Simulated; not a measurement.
# In2Se4Ag2, PBE: a self-consistent calculation at fixed positions

Program: an electronic-structure code (development build), plane waves with its own PAW datasets. The cell is a known structure type with other elements put in, at an estimated volume. It was generated, and needn't be a real material.

## Input

Lengths are in Å, energies in eV and positions fractional. Keys for the starting density, mixing and convergence are left out.

```yaml
crystal:
  lattice:
    - [0.0, 6.136967, 0.0]
    - [6.136967, 0.0, 0.0]
    - [3.068484, 3.068484, -5.99401]
  atoms:
    - { symbol: In, position: [0.5, 0.5, 0.0] }
    - { symbol: In, position: [0.25, 0.75, 0.5] }
    - { symbol: Se, position: [0.375, 0.3868, 0.75] }
    - { symbol: Se, position: [0.6132, 0.125, 0.25] }
    - { symbol: Se, position: [0.875, 0.8632, 0.75] }
    - { symbol: Se, position: [0.1368, 0.625, 0.25] }
    - { symbol: Ag, position: [0.0, 0.0, 0.0] }
    - { symbol: Ag, position: [0.75, 0.25, 0.5] }
kpoints:
  mp_grid: { grid: [4, 4, 3], shift: [0.0, 0.0, 0.0] }
magnetization:
  spin_polarized: false
scf:
  occupations: { method: fermi_dirac }
  lower_state_search: "off"
hamiltonian:
  pseudopotentials: { kind: paw }
  xc: pbe
basis:
  ecutwfc: 420
```

## Result

- Free energy: -48256.4296 eV per cell, -6032.0537 eV per atom (its zero depends on the PAW datasets)
- Energy extrapolated to zero smearing: -48256.4219 eV per cell
- Valence electrons: 128
- k-points at the start of the run: 17
- Spin: not polarised

Electrons near each atom are the smooth valence density's integral over a sphere (radii in Å: In 1.40, Se 1.40, Ag 1.40). The spheres may overlap, only waves up to 11 Å⁻¹ are summed, and the values aren't ionic charges.

| Atom | Electrons |
|---|---|
| In 1 | 11.51 |
| In 2 | 11.51 |
| Se 3 | 15.05 |
| Se 4 | 15.05 |
| Se 5 | 15.05 |
| Se 6 | 15.05 |
| Ag 7 | 18.02 |
| Ag 8 | 18.02 |

Long-wave Fourier components of the smooth valence density, as its integral over the cell times exp(-iG·r), in electrons:

| h k l | d, Å | Re | Im |
|---|---|---|---|
| 0 1 0 | 5.463 | 4.51 | -4.51 |
| 0 1 1 | 5.463 | 4.51 | 4.51 |
| 1 0 0 | 5.463 | 4.51 | 4.51 |
| 1 0 1 | 5.463 | 4.51 | -4.51 |
| 1 1 2 | 3.515 | 44.9 | -47.7 |
| 1 -1 1 | 3.515 | 44.9 | 47.7 |
| 1 -1 -1 | 3.515 | 44.9 | -47.7 |
| 1 1 0 | 3.515 | 44.9 | 47.7 |
| 0 1 2 | 3.349 | 6.69 | -6.69 |
| 0 1 -1 | 3.349 | 6.69 | 6.69 |
| 1 0 2 | 3.349 | 6.69 | 6.69 |
| 1 0 -1 | 3.349 | 6.69 | -6.69 |
| 0 2 1 | 3.068 | -2.84 | 0.00 |
| 2 0 1 | 3.068 | -2.84 | 0.00 |

This state isn't known to be the ground state.
